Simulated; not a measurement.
# As4Pa2, r2SCAN: a self-consistent calculation at fixed positions

Program: an electronic-structure code (development build), plane waves with its own PAW datasets. The cell matches entry 8000223 of the Crystallography Open Database, at 1.030 times its volume per atom.

## Input

Lengths are in Å, energies in eV and positions fractional. Keys for the starting density, mixing and convergence are left out.

```yaml
crystal:
  lattice:
    - [4.007391, 0.0, 0.0]
    - [0.0, 4.007391, 0.0]
    - [0.0, 0.0, 8.207678]
  atoms:
    - { symbol: As, position: [0.0, 0.5, 0.33] }
    - { symbol: As, position: [0.5, 0.0, 0.67] }
    - { symbol: As, position: [0.0, 0.0, 0.0] }
    - { symbol: As, position: [0.5, 0.5, 0.0] }
    - { symbol: Pa, position: [0.0, 0.5, 0.735] }
    - { symbol: Pa, position: [0.5, 0.0, 0.265] }
kpoints:
  mp_grid: { grid: [5, 5, 3], shift: [0.5, 0.5, 0.5] }
magnetization:
  spin_polarized: false
scf:
  occupations: { method: fermi_dirac }
  lower_state_search: "off"
hamiltonian:
  pseudopotentials: { kind: paw }
  xc: r2scan
basis:
  ecutwfc: 500
```

## Result

- Free energy: -46779.4316 eV per cell, -7796.5719 eV per atom (its zero depends on the PAW datasets)
- Energy extrapolated to zero smearing: -46779.3744 eV per cell
- Valence electrons: 86
- k-points at the start of the run: 12
- Spin: not polarised

Electrons near each atom are the smooth valence density's integral over a sphere (radii in Å: As 1.40, Pa 1.40). The spheres may overlap, only waves up to 11 Å⁻¹ are summed, and the values aren't ionic charges.

| Atom | Electrons |
|---|---|
| As 1 | 14.30 |
| As 2 | 14.30 |
| As 3 | 14.20 |
| As 4 | 14.20 |
| Pa 5 | 9.68 |
| Pa 6 | 9.68 |

Long-wave Fourier components of the smooth valence density, as its integral over the cell times exp(-iG·r), in electrons:

| h k l | d, Å | Re | Im |
|---|---|---|---|
| 0 0 1 | 8.208 | 12.5 | 0.00 |
| 0 0 2 | 4.104 | -3.30 | 0.00 |
| 0 1 1 | 3.601 | 0.00 | 7.49 |
| 0 1 -1 | 3.601 | 0.00 | -7.49 |
| 1 0 1 | 3.601 | 0.00 | -7.49 |
| 1 0 -1 | 3.601 | 0.00 | 7.49 |
| 0 1 2 | 2.867 | 0.00 | -15.1 |
| 0 1 -2 | 2.867 | 0.00 | 15.1 |
| 1 0 2 | 2.867 | 0.00 | 15.1 |
| 1 0 -2 | 2.867 | 0.00 | -15.1 |
| 1 1 0 | 2.834 | -8.23 | 0.00 |
| 1 -1 0 | 2.834 | -8.23 | 0.00 |
| 0 0 3 | 2.736 | 39.7 | 0.00 |
| 1 1 1 | 2.679 | 28.2 | 0.00 |

This state isn't known to be the ground state.
